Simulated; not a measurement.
# TlCs2BiF6, PBE: a self-consistent calculation at fixed positions

Program: an electronic-structure code (development build), plane waves with its own PAW datasets. The cell is a crystal's, with a point defect. It was generated, and needn't be a real material.

## Input

Lengths are in Å, energies in eV and positions fractional. Keys for the starting density, mixing and convergence are left out.

```yaml
crystal:
  lattice:
    - [0.005665, 5.026534, 4.841752]
    - [4.918587, 0.065658, 4.781758]
    - [4.911304, 4.959257, 0.072941]
  atoms:
    - { symbol: Tl, position: [0.44012, 0.489782, 0.543764] }
    - { symbol: Cs, position: [0.251752, 0.270059, 0.210971] }
    - { symbol: Cs, position: [0.7305, 0.766015, 0.761662] }
    - { symbol: Bi, position: [0.767788, 0.232725, 0.200685] }
    - { symbol: F, position: [0.201127, 0.757956, 0.251041] }
    - { symbol: F, position: [0.235492, 0.740806, 0.781049] }
    - { symbol: F, position: [0.765295, 0.182664, 0.80839] }
    - { symbol: F, position: [0.239633, 0.208544, 0.765581] }
    - { symbol: F, position: [0.760335, 0.773601, 0.226326] }
    - { symbol: F, position: [0.04685, 0.964404, 0.014662] }
kpoints:
  mp_grid: { grid: [3, 3, 3], shift: [0.5, 0.5, 0.5] }
magnetization:
  spin_polarized: false
scf:
  occupations: { method: fermi_dirac }
  lower_state_search: "off"
hamiltonian:
  pseudopotentials: { kind: paw }
  xc: pbe
total_charge: 1
basis:
  ecutwfc: 420
```

## Result

- Free energy: -40032.8391 eV per cell, -4003.2839 eV per atom (its zero depends on the PAW datasets)
- Energy extrapolated to zero smearing: -40032.7374 eV per cell
- Valence electrons: 87
- k-points at the start of the run: 14
- Spin: not polarised

Electrons near each atom are the smooth valence density's integral over a sphere (radii in Å: Tl 1.40, Cs 1.40, Bi 1.40, F 0.96). The spheres may overlap, only waves up to 11 Å⁻¹ are summed, and the values aren't ionic charges.

| Atom | Electrons |
|---|---|
| Tl 1 | 11.04 |
| Cs 2 | 6.64 |
| Cs 3 | 6.64 |
| Bi 4 | 12.45 |
| F 5 | 6.52 |
| F 6 | 6.55 |
| F 7 | 6.52 |
| F 8 | 6.56 |
| F 9 | 6.50 |
| F 10 | 6.46 |

Long-wave Fourier components of the smooth valence density, as its integral over the cell times exp(-iG·r), in electrons:

| h k l | d, Å | Re | Im |
|---|---|---|---|
| 1 1 1 | 5.691 | 2.90 | -6.88 |
| 1 0 0 | 5.682 | 1.13 | -0.33 |
| 0 1 0 | 5.589 | 2.49 | -3.48 |
| 0 0 1 | 5.578 | 7.32 | -2.63 |
| 1 0 1 | 4.959 | 22.8 | -0.12 |
| 0 1 1 | 4.912 | 14.1 | -3.34 |
| 1 1 0 | 4.774 | 21.3 | 8.23 |
| 1 -1 0 | 3.490 | 6.53 | 2.72 |
| 1 1 2 | 3.489 | 8.37 | -2.89 |
| 2 1 1 | 3.487 | 12.1 | 0.98 |
| 1 2 1 | 3.428 | 6.99 | -0.19 |
| 1 0 -1 | 3.419 | 5.17 | 8.83 |
| 0 1 -1 | 3.393 | 13.2 | -1.68 |
| 2 1 2 | 3.001 | -1.09 | -5.95 |

This state isn't known to be the ground state.
